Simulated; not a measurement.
# Ba4Cr2N6, LDA: a self-consistent calculation at fixed positions

Program: an electronic-structure code (development build), plane waves with its own PAW datasets. The cell is a known structure type with other elements put in, then strained and with its atoms displaced. It was generated, and needn't be a real material.

## Input

Lengths are in Å, energies in eV and positions fractional. Keys for the starting density, mixing and convergence are left out.

```yaml
crystal:
  lattice:
    - [5.944052, 0.114276, -0.077894]
    - [2.777846, 5.676534, 0.074697]
    - [2.527513, 1.222455, 6.488839]
  atoms:
    - { symbol: Ba, position: [0.346828, 0.040808, 0.797336] }
    - { symbol: Ba, position: [0.670995, 0.935801, 0.185613] }
    - { symbol: Ba, position: [0.082243, 0.662889, 0.676927] }
    - { symbol: Ba, position: [0.915399, 0.318666, 0.326774] }
    - { symbol: Cr, position: [0.361846, 0.565528, 0.179171] }
    - { symbol: Cr, position: [0.646828, 0.420348, 0.829169] }
    - { symbol: "N", position: [0.119542, 0.851258, 0.262233] }
    - { symbol: "N", position: [0.871479, 0.146213, 0.758096] }
    - { symbol: "N", position: [0.308477, 0.419745, 0.00783] }
    - { symbol: "N", position: [0.691317, 0.58705, 0.012298] }
    - { symbol: "N", position: [0.395896, 0.346887, 0.413164] }
    - { symbol: "N", position: [0.601985, 0.649136, 0.585996] }
kpoints:
  mp_grid: { grid: [4, 3, 3], shift: [0.5, 0.5, 0.0] }
magnetization:
  spin_polarized: false
scf:
  occupations: { method: gaussian, width: 0.0347 }
  lower_state_search: "off"
hamiltonian:
  pseudopotentials: { kind: paw }
  xc: lda
basis:
  ecutwfc: 420
```

## Result

- Free energy: -32018.1720 eV per cell, -2668.1810 eV per atom (its zero depends on the PAW datasets)
- Energy extrapolated to zero smearing: -32018.1720 eV per cell
- Valence electrons: 98
- k-points at the start of the run: 18
- Spin: not polarised

Electrons near each atom are the smooth valence density's integral over a sphere (radii in Å: Ba 1.40, Cr 1.40, N 1.02). The spheres may overlap, only waves up to 11 Å⁻¹ are summed, and the values aren't ionic charges.

| Atom | Electrons |
|---|---|
| Ba 1 | 7.41 |
| Ba 2 | 7.42 |
| Ba 3 | 7.44 |
| Ba 4 | 7.45 |
| Cr 5 | 14.71 |
| Cr 6 | 14.60 |
| N 7 | 4.71 |
| N 8 | 4.80 |
| N 9 | 4.77 |
| N 10 | 4.75 |
| N 11 | 4.74 |
| N 12 | 4.67 |

Long-wave Fourier components of the smooth valence density, as its integral over the cell times exp(-iG·r), in electrons:

| h k l | d, Å | Re | Im |
|---|---|---|---|
| 0 0 1 | 6.497 | 10.9 | -0.57 |
| 0 1 0 | 5.513 | -23.1 | -0.21 |
| 1 0 0 | 5.137 | -14.3 | 1.03 |
| 1 1 1 | 4.891 | 15.6 | -0.30 |
| 1 1 0 | 4.799 | 19.0 | 0.53 |
| 0 1 1 | 4.683 | 0.46 | 0.85 |
| 1 0 1 | 4.599 | -20.3 | 1.61 |
| 0 1 -1 | 3.847 | -12.9 | -1.15 |
| 1 0 -1 | 3.630 | 2.12 | 1.21 |
| 1 1 2 | 3.379 | -4.58 | 2.20 |
| 1 1 -1 | 3.289 | -5.27 | 0.60 |
| 0 0 2 | 3.248 | -18.7 | 0.13 |
| 1 -1 0 | 3.192 | 7.59 | 0.29 |
| 1 2 1 | 3.129 | 1.46 | -0.48 |

This state isn't known to be the ground state.
